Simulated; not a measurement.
# Mg2N4Be3, BLYP: a self-consistent calculation at fixed positions

Program: an electronic-structure code (development build), plane waves with its own PAW datasets. The cell is a crystal's, with a point defect. It was generated, and needn't be a real material.

## Input

Lengths are in Å, energies in eV and positions fractional. Keys for the starting density, mixing and convergence are left out.

```yaml
crystal:
  lattice:
    - [4.408685, 2.592188, -0.055287]
    - [-1.449274, 2.557049, 0.06019]
    - [-0.099406, 0.062266, 5.161744]
  atoms:
    - { symbol: Mg, position: [0.043679, 0.030068, 0.012947] }
    - { symbol: Mg, position: [0.475914, 0.536806, 0.032938] }
    - { symbol: "N", position: [0.183439, 0.534618, 0.223145] }
    - { symbol: "N", position: [0.668334, 0.065712, 0.287015] }
    - { symbol: "N", position: [0.314528, 0.073261, 0.76537] }
    - { symbol: "N", position: [0.806949, 0.475185, 0.708799] }
    - { symbol: Be, position: [0.156672, 0.473219, 0.61018] }
    - { symbol: Be, position: [0.687654, 0.032211, 0.629992] }
    - { symbol: Be, position: [0.354014, 0.067423, 0.384518] }
kpoints:
  mp_grid: { grid: [4, 6, 4], shift: [0.0, 0.0, 0.5] }
magnetization:
  spin_polarized: false
scf:
  occupations: { method: fermi_dirac }
  lower_state_search: "off"
hamiltonian:
  pseudopotentials: { kind: paw }
  xc: blyp
total_charge: -2
basis:
  ecutwfc: 420
```

## Result

- Free energy: -5659.6148 eV per cell, -628.8461 eV per atom (its zero depends on the PAW datasets)
- Energy extrapolated to zero smearing: -5659.6147 eV per cell
- Valence electrons: 48
- k-points at the start of the run: 48
- Spin: not polarised

Electrons near each atom are the smooth valence density's integral over a sphere (radii in Å: Mg 1.40, N 1.02, Be 1.31). The spheres may overlap, only waves up to 11 Å⁻¹ are summed, and the values aren't ionic charges.

| Atom | Electrons |
|---|---|
| Mg 1 | 10.35 |
| Mg 2 | 10.41 |
| N 3 | 5.27 |
| N 4 | 5.10 |
| N 5 | 5.24 |
| N 6 | 5.19 |
| Be 7 | 3.24 |
| Be 8 | 3.95 |
| Be 9 | 3.42 |

Long-wave Fourier components of the smooth valence density, as its integral over the cell times exp(-iG·r), in electrons:

| h k l | d, Å | Re | Im |
|---|---|---|---|
| 0 0 1 | 5.158 | 13.1 | -1.78 |
| 1 0 0 | 5.113 | -1.41 | -4.39 |
| 1 0 -1 | 3.671 | 1.56 | -7.21 |
| 1 0 1 | 3.592 | -0.70 | -4.01 |
| 0 1 0 | 2.937 | -0.08 | -3.00 |
| 0 1 1 | 2.598 | 1.39 | 1.56 |
| 0 0 2 | 2.579 | 0.99 | -4.71 |
| 1 1 0 | 2.565 | 7.89 | -1.98 |
| 2 0 0 | 2.556 | 3.27 | -2.39 |
| 1 -1 0 | 2.529 | 6.62 | 0.70 |
| 0 1 -1 | 2.509 | -1.71 | 0.15 |
| 1 0 -2 | 2.323 | 1.28 | -1.78 |
| 1 1 1 | 2.320 | 21.0 | -6.69 |
| 1 -1 -1 | 2.313 | 3.95 | 1.22 |

This state isn't known to be the ground state.
